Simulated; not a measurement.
# Li2Pd2Y, a composed functional: a self-consistent calculation at fixed positions

Program: an electronic-structure code (development build), plane waves with its own PAW datasets. The cell is a known structure type with other elements put in, at an estimated volume. It was generated, and needn't be a real material.

## Input

Lengths are in Å, energies in eV and positions fractional. Keys for the starting density, mixing and convergence are left out.

```yaml
crystal:
  lattice:
    - [0.0, 3.757828, 0.0]
    - [3.757828, 0.0, 0.0]
    - [1.878914, 1.878914, -4.54367]
  atoms:
    - { symbol: Li, position: [0.375, 0.375, 0.25] }
    - { symbol: Li, position: [0.625, 0.625, 0.75] }
    - { symbol: Pd, position: [0.75, 0.25, 0.5] }
    - { symbol: Pd, position: [0.25, 0.75, 0.5] }
    - { symbol: "Y", position: [0.0, 0.0, 0.0] }
kpoints:
  mp_grid: { grid: [5, 5, 4], shift: [0.0, 0.0, 0.5] }
magnetization:
  spin_polarized: false
scf:
  occupations: { method: fermi_dirac }
  lower_state_search: "off"
hamiltonian:
  pseudopotentials: { kind: paw }
  xc: { exchange: slater, correlation: pbe }
basis:
  ecutwfc: 420
```

## Result

- Free energy: -17687.0224 eV per cell, -3537.4045 eV per atom (its zero depends on the PAW datasets)
- Energy extrapolated to zero smearing: -17686.9838 eV per cell
- Valence electrons: 53
- k-points at the start of the run: 30
- Spin: not polarised

Electrons near each atom are the smooth valence density's integral over a sphere (radii in Å: Li 1.40, Pd 1.40, Y 1.40). The spheres may overlap, only waves up to 11 Å⁻¹ are summed, and the values aren't ionic charges.

| Atom | Electrons |
|---|---|
| Li 1 | 4.43 |
| Li 2 | 4.43 |
| Pd 3 | 17.70 |
| Pd 4 | 17.70 |
| Y 5 | 9.07 |

Long-wave Fourier components of the smooth valence density, as its integral over the cell times exp(-iG·r), in electrons:

| h k l | d, Å | Re | Im |
|---|---|---|---|
| 0 0 1 | 4.544 | -21.9 | 0.00 |
| 0 1 0 | 3.473 | 3.22 | 0.00 |
| 0 1 1 | 3.473 | 3.22 | 0.00 |
| 1 0 0 | 3.473 | 3.22 | 0.00 |
| 1 0 1 | 3.473 | 3.22 | 0.00 |
| 1 1 1 | 2.657 | -12.8 | 0.00 |
| 1 -1 0 | 2.657 | -12.8 | 0.00 |
| 0 1 2 | 2.358 | 6.13 | 0.00 |
| 0 1 -1 | 2.358 | 6.13 | 0.00 |
| 1 0 2 | 2.358 | 6.13 | 0.00 |
| 1 0 -1 | 2.358 | 6.13 | 0.00 |
| 1 1 0 | 2.294 | 21.2 | 0.00 |
| 1 1 2 | 2.294 | 21.2 | 0.00 |
| 1 -1 1 | 2.294 | 21.2 | 0.00 |

This state isn't known to be the ground state.
